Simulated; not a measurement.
# LaCo2B2, PBE with spin-orbit coupling: a self-consistent calculation at fixed positions

Program: an electronic-structure code (development build), plane waves with its own PAW datasets. The cell is strained, with displaced atoms. It was generated, and needn't be a real material.

## Input

Lengths are in Å, energies in eV and positions fractional. Keys for the starting density, mixing and convergence are left out.

```yaml
crystal:
  lattice:
    - [0.019177, 3.637259, -0.013694]
    - [3.648557, 0.019177, -0.01652]
    - [1.857203, 1.847562, -5.146938]
  atoms:
    - { symbol: La, position: [0.102208, 0.013474, 0.999271] }
    - { symbol: Co, position: [0.70718, 0.232792, 0.565062] }
    - { symbol: Co, position: [0.321679, 0.851452, 0.455574] }
    - { symbol: B, position: [0.380427, 0.324987, 0.271049] }
    - { symbol: B, position: [0.631578, 0.649768, 0.718058] }
kpoints:
  mp_grid: { grid: [5, 5, 4], shift: [0.0, 0.0, 0.5] }
magnetization:
  noncollinear: true
  spin_orbit: true
scf:
  occupations: { method: fermi_dirac }
hamiltonian:
  pseudopotentials: { kind: paw_fr }
  xc: pbe
basis:
  ecutwfc: 420
```

## Result

- Free energy: -16819.6861 eV per cell, -3363.9372 eV per atom (its zero depends on the PAW datasets)
- Energy extrapolated to zero smearing: -16819.6333 eV per cell
- Valence electrons: 51
- k-points at the start of the run: 50
- Spin: spinor wavefunctions, with every site's spin moment under 0.01 μB

Electrons near each atom are the smooth valence density's integral over a sphere (radii in Å: La 1.40, Co 1.39, B 1.15). The spheres may overlap, only waves up to 11 Å⁻¹ are summed, and the values aren't ionic charges.

| Atom | Electrons |
|---|---|
| La 1 | 8.39 |
| Co 2 | 17.17 |
| Co 3 | 17.32 |
| B 4 | 3.15 |
| B 5 | 2.88 |

Long-wave Fourier components of the smooth valence density, as its integral over the cell times exp(-iG·r), in electrons:

| h k l | d, Å | Re | Im |
|---|---|---|---|
| 0 0 1 | 5.132 | -21.8 | 1.88 |
| 0 1 1 | 3.447 | 1.75 | -0.46 |
| 1 0 1 | 3.436 | 2.42 | -3.06 |
| 0 1 0 | 3.428 | 12.8 | -3.17 |
| 1 0 0 | 3.420 | -7.91 | -2.07 |
| 1 1 1 | 2.589 | -15.2 | 7.01 |
| 0 0 2 | 2.566 | 18.5 | -2.39 |
| 1 -1 0 | 2.562 | -18.1 | -5.84 |
| 0 1 2 | 2.507 | -2.28 | 2.77 |
| 1 0 2 | 2.501 | 11.1 | -3.19 |
| 0 1 -1 | 2.484 | -10.1 | 2.87 |
| 1 0 -1 | 2.483 | 18.3 | -2.12 |
| 1 1 2 | 2.323 | 20.6 | -11.6 |
| 1 1 0 | 2.301 | 16.1 | -7.04 |

This state isn't known to be the ground state.
